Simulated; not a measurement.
# Ga2HSi, a composed functional: a self-consistent calculation at fixed positions

Program: an electronic-structure code (development build), plane waves with its own PAW datasets. The cell is a known structure type with other elements put in, then strained and with its atoms displaced. It was generated, and needn't be a real material.

## Input

Lengths are in Å, energies in eV and positions fractional. Keys for the starting density, mixing and convergence are left out.

```yaml
crystal:
  lattice:
    - [1.885526, 3.271533, -0.038326]
    - [-2.002095, 3.338834, -0.065468]
    - [0.03242, -0.071578, 4.705826]
  atoms:
    - { symbol: Ga, position: [0.998666, 0.011184, 0.002329] }
    - { symbol: Ga, position: [0.687006, 0.670486, 0.554969] }
    - { symbol: H, position: [0.691189, 0.596582, 0.894044] }
    - { symbol: Si, position: [0.348805, 0.30395, 0.442221] }
kpoints:
  mp_grid: { grid: [6, 5, 4], shift: [0.5, 0.5, 0.5] }
magnetization:
  spin_polarized: false
scf:
  occupations: { method: methfessel_paxton, width: 0.2602 }
  lower_state_search: "off"
hamiltonian:
  pseudopotentials: { kind: paw }
  xc: { exchange: { rpbe: 0.22, b88: 0.78 }, correlation: pbe }
basis:
  ecutwfc: 420
```

## Result

- Free energy: -8236.3096 eV per cell, -2059.0774 eV per atom (its zero depends on the PAW datasets)
- Energy extrapolated to zero smearing: -8236.3092 eV per cell
- Valence electrons: 31
- k-points at the start of the run: 60
- Spin: not polarised

Electrons near each atom are the smooth valence density's integral over a sphere (radii in Å: Ga 1.40, H 0.66, Si 1.40). The spheres may overlap, only waves up to 11 Å⁻¹ are summed, and the values aren't ionic charges.

| Atom | Electrons |
|---|---|
| Ga 1 | 11.70 |
| Ga 2 | 12.64 |
| H 3 | 0.66 |
| Si 4 | 3.50 |

Long-wave Fourier components of the smooth valence density, as its integral over the cell times exp(-iG·r), in electrons:

| h k l | d, Å | Re | Im |
|---|---|---|---|
| 0 0 1 | 4.704 | -1.02 | 3.21 |
| 0 1 0 | 3.401 | 3.85 | 6.86 |
| 1 1 0 | 3.303 | 2.51 | -7.62 |
| 1 0 0 | 3.300 | 4.72 | 8.45 |
| 0 1 -1 | 2.792 | 15.6 | -5.00 |
| 1 1 -1 | 2.743 | 11.1 | 6.61 |
| 0 1 1 | 2.721 | 9.19 | -8.50 |
| 1 0 -1 | 2.707 | 15.1 | -5.10 |
| 1 0 1 | 2.696 | 8.58 | -7.55 |
| 1 1 1 | 2.665 | 16.5 | 2.82 |
| 0 0 2 | 2.352 | 14.3 | -4.43 |
| 0 1 -2 | 1.960 | 0.69 | 2.67 |
| 1 2 0 | 1.945 | 13.6 | -1.79 |
| 1 1 -2 | 1.944 | 6.40 | -6.94 |

This state isn't known to be the ground state.
